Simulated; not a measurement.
# TeSc3Si, a composed functional: a self-consistent calculation at fixed positions

Program: an electronic-structure code (development build), plane waves with its own PAW datasets. The cell is a known structure type with other elements put in, at an estimated volume. It was generated, and needn't be a real material.

## Input

Lengths are in Å, energies in eV and positions fractional. Keys for the starting density, mixing and convergence are left out.

```yaml
crystal:
  lattice:
    - [4.666483, 0.0, 0.0]
    - [0.0, 4.666483, 0.0]
    - [0.0, 0.0, 4.666483]
  atoms:
    - { symbol: Te, position: [0.0, 0.0, 0.0] }
    - { symbol: Sc, position: [0.0, 0.5, 0.5] }
    - { symbol: Sc, position: [0.5, 0.0, 0.5] }
    - { symbol: Sc, position: [0.5, 0.5, 0.0] }
    - { symbol: Si, position: [0.5, 0.5, 0.5] }
kpoints:
  mp_grid: { grid: [2, 2, 2], shift: [0, 0, 0] }
magnetization:
  spin_polarized: false
scf:
  occupations: { method: fermi_dirac }
hamiltonian:
  pseudopotentials: { kind: paw }
  xc: { preset: r2scan0, exx: 0.054 }
basis:
  ecutwfc: 500
```

## Result

The hybrid ran on the mesh above. Its free energy and density were then corrected to a 4×4×4 mesh, by adding the change that an r2SCAN run showed between the two meshes.

- Free energy: -14056.0761 eV per cell, -2811.2152 eV per atom (its zero depends on the PAW datasets)
- Valence electrons: 53
- k-points at the start of the run: 4
- Spin: not polarised

Electrons near each atom are the smooth valence density's integral over a sphere (radii in Å: Te 1.40, Sc 1.40, Si 1.40). The spheres may overlap, only waves up to 11 Å⁻¹ are summed, and the values aren't ionic charges.

| Atom | Electrons |
|---|---|
| Te 1 | 14.11 |
| Sc 2 | 9.85 |
| Sc 3 | 9.85 |
| Sc 4 | 9.85 |
| Si 5 | 4.43 |

Long-wave Fourier components of the smooth valence density, as its integral over the cell times exp(-iG·r), in electrons:

| h k l | d, Å | Re | Im |
|---|---|---|---|
| 0 0 1 | 4.667 | 1.37 | 0.00 |
| 0 1 0 | 4.667 | 1.37 | 0.00 |
| 1 0 0 | 4.667 | 1.37 | 0.00 |
| 0 1 1 | 3.300 | 4.97 | 0.00 |
| 0 1 -1 | 3.300 | 4.97 | 0.00 |
| 1 0 1 | 3.300 | 4.97 | 0.00 |
| 1 0 -1 | 3.300 | 4.97 | 0.00 |
| 1 1 0 | 3.300 | 4.97 | 0.00 |
| 1 -1 0 | 3.300 | 4.97 | 0.00 |
| 1 1 1 | 2.694 | 24.9 | 0.00 |
| 1 1 -1 | 2.694 | 24.9 | 0.00 |
| 1 -1 1 | 2.694 | 24.9 | 0.00 |
| 1 -1 -1 | 2.694 | 24.9 | 0.00 |
| 0 0 2 | 2.333 | 22.4 | 0.00 |

This state isn't known to be the ground state.
